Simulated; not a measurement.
# IO2Cl2, a composed functional: a self-consistent calculation at fixed positions

Program: an electronic-structure code (development build), plane waves with its own PAW datasets. The cell is a crystal's, with a point defect. It was generated, and needn't be a real material.

## Input

Lengths are in Å, energies in eV and positions fractional. Keys for the starting density, mixing and convergence are left out.

```yaml
crystal:
  lattice:
    - [4.132437, -0.0464, 0.016872]
    - [-0.040214, 3.47494, -0.015194]
    - [0.033536, -0.034848, 8.15752]
  atoms:
    - { symbol: I, position: [0.967511, 0.508532, 0.098423] }
    - { symbol: O, position: [0.064365, 0.998949, 0.990743] }
    - { symbol: O, position: [0.485307, 0.468919, 0.035341] }
    - { symbol: Cl, position: [0.974111, 0.941552, 0.344923] }
    - { symbol: Cl, position: [0.405522, 0.488077, 0.622723] }
kpoints:
  mp_grid: { grid: [4, 5, 3], shift: [0.0, 0.0, 0.0] }
magnetization:
  spin_polarized: false
scf:
  occupations: { method: fermi_dirac }
  lower_state_search: "off"
hamiltonian:
  pseudopotentials: { kind: paw }
  xc: { exchange: rpbe, correlation: pbe }
basis:
  ecutwfc: 420
```

## Result

- Free energy: -10820.1182 eV per cell, -2164.0236 eV per atom (its zero depends on the PAW datasets)
- Energy extrapolated to zero smearing: -10820.0369 eV per cell
- Valence electrons: 43
- k-points at the start of the run: 31
- Spin: not polarised

Electrons near each atom are the smooth valence density's integral over a sphere (radii in Å: I 1.40, O 0.95, Cl 1.28). The spheres may overlap, only waves up to 11 Å⁻¹ are summed, and the values aren't ionic charges.

| Atom | Electrons |
|---|---|
| I 1 | 15.17 |
| O 2 | 5.68 |
| O 3 | 5.54 |
| Cl 4 | 6.16 |
| Cl 5 | 5.90 |

Long-wave Fourier components of the smooth valence density, as its integral over the cell times exp(-iG·r), in electrons:

| h k l | d, Å | Re | Im |
|---|---|---|---|
| 0 0 1 | 8.157 | 15.7 | -10.6 |
| 1 0 0 | 4.131 | 12.2 | -1.94 |
| 0 0 2 | 4.079 | 11.9 | -13.4 |
| 1 0 1 | 3.698 | 12.6 | -10.4 |
| 1 0 -1 | 3.674 | 5.26 | 12.1 |
| 0 1 0 | 3.474 | -11.0 | 0.89 |
| 0 1 -1 | 3.206 | -8.81 | -2.68 |
| 0 1 1 | 3.187 | -5.90 | 0.79 |
| 1 0 2 | 2.914 | 1.19 | -2.57 |
| 1 0 -2 | 2.891 | 2.09 | -0.69 |
| 0 0 3 | 2.719 | 9.57 | -9.00 |
| 1 -1 0 | 2.689 | 4.55 | -3.54 |
| 0 1 -2 | 2.656 | -2.39 | -16.8 |
| 0 1 2 | 2.634 | -4.56 | 14.8 |

This state isn't known to be the ground state.
